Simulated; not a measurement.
# Cu3N, B3LYP: a self-consistent calculation at fixed positions

Program: an electronic-structure code (development build), plane waves with its own PAW datasets. The cell matches entry 1010167 of the Crystallography Open Database, at 1.004 times its volume per atom.

## Input

Lengths are in Å, energies in eV and positions fractional. Keys for the starting density, mixing and convergence are left out.

```yaml
crystal:
  lattice:
    - [3.81252102, 0.0, 0.0]
    - [0.0, 3.81252102, 0.0]
    - [0.0, 0.0, 3.81252102]
  atoms:
    - { symbol: Cu, position: [0.5, 0.0, 0.0], spin: 1.0 }
    - { symbol: Cu, position: [0.0, 0.5, 0.0], spin: 1.0 }
    - { symbol: Cu, position: [0.0, 0.0, 0.5], spin: 1.0 }
    - { symbol: "N", position: [0.0, 0.0, 0.0] }
kpoints:
  mp_grid: { grid: [3, 3, 3], shift: [0, 0, 0] }
magnetization:
  spin_polarized: true
scf:
  occupations: { method: fermi_dirac, width: 0.0524 }
hamiltonian:
  pseudopotentials: { kind: paw }
  xc: b3lyp
basis:
  ecutwfc: 420
```

## Result

The hybrid ran on the mesh above. Its free energy and density were then corrected to a 5×5×5 mesh, by adding the change that a BLYP run showed between the two meshes.

- Free energy: -20281.3966 eV per cell, -5070.3492 eV per atom (its zero depends on the PAW datasets)
- Valence electrons: 62
- k-points at the start of the run: 4
- Spin: collinear, with every site's spin moment under 0.01 μB

Electrons near each atom are the smooth valence density's integral over a sphere (radii in Å: Cu 1.40, N 1.02). The spheres may overlap, only waves up to 11 Å⁻¹ are summed, and the values aren't ionic charges.

| Atom | Electrons |
|---|---|
| Cu 1 | 19.10 |
| Cu 2 | 19.10 |
| Cu 3 | 19.10 |
| N 4 | 5.13 |

Long-wave Fourier components of the smooth valence density, as its integral over the cell times exp(-iG·r), in electrons:

| h k l | d, Å | Re | Im |
|---|---|---|---|
| 0 0 1 | 3.812 | 19.9 | 0.00 |
| 0 1 0 | 3.812 | 19.9 | 0.00 |
| 1 0 0 | 3.812 | 19.9 | 0.00 |
| 0 1 1 | 2.696 | -10.8 | 0.00 |
| 0 1 -1 | 2.696 | -10.8 | 0.00 |
| 1 0 1 | 2.696 | -10.8 | 0.00 |
| 1 0 -1 | 2.696 | -10.8 | 0.00 |
| 1 1 0 | 2.696 | -10.8 | 0.00 |
| 1 -1 0 | 2.696 | -10.8 | 0.00 |
| 1 1 1 | 2.201 | -34.4 | 0.00 |
| 1 1 -1 | 2.201 | -34.4 | 0.00 |
| 1 -1 1 | 2.201 | -34.4 | 0.00 |
| 1 -1 -1 | 2.201 | -34.4 | 0.00 |
| 0 0 2 | 1.906 | 34.9 | 0.00 |

This state isn't known to be the ground state.
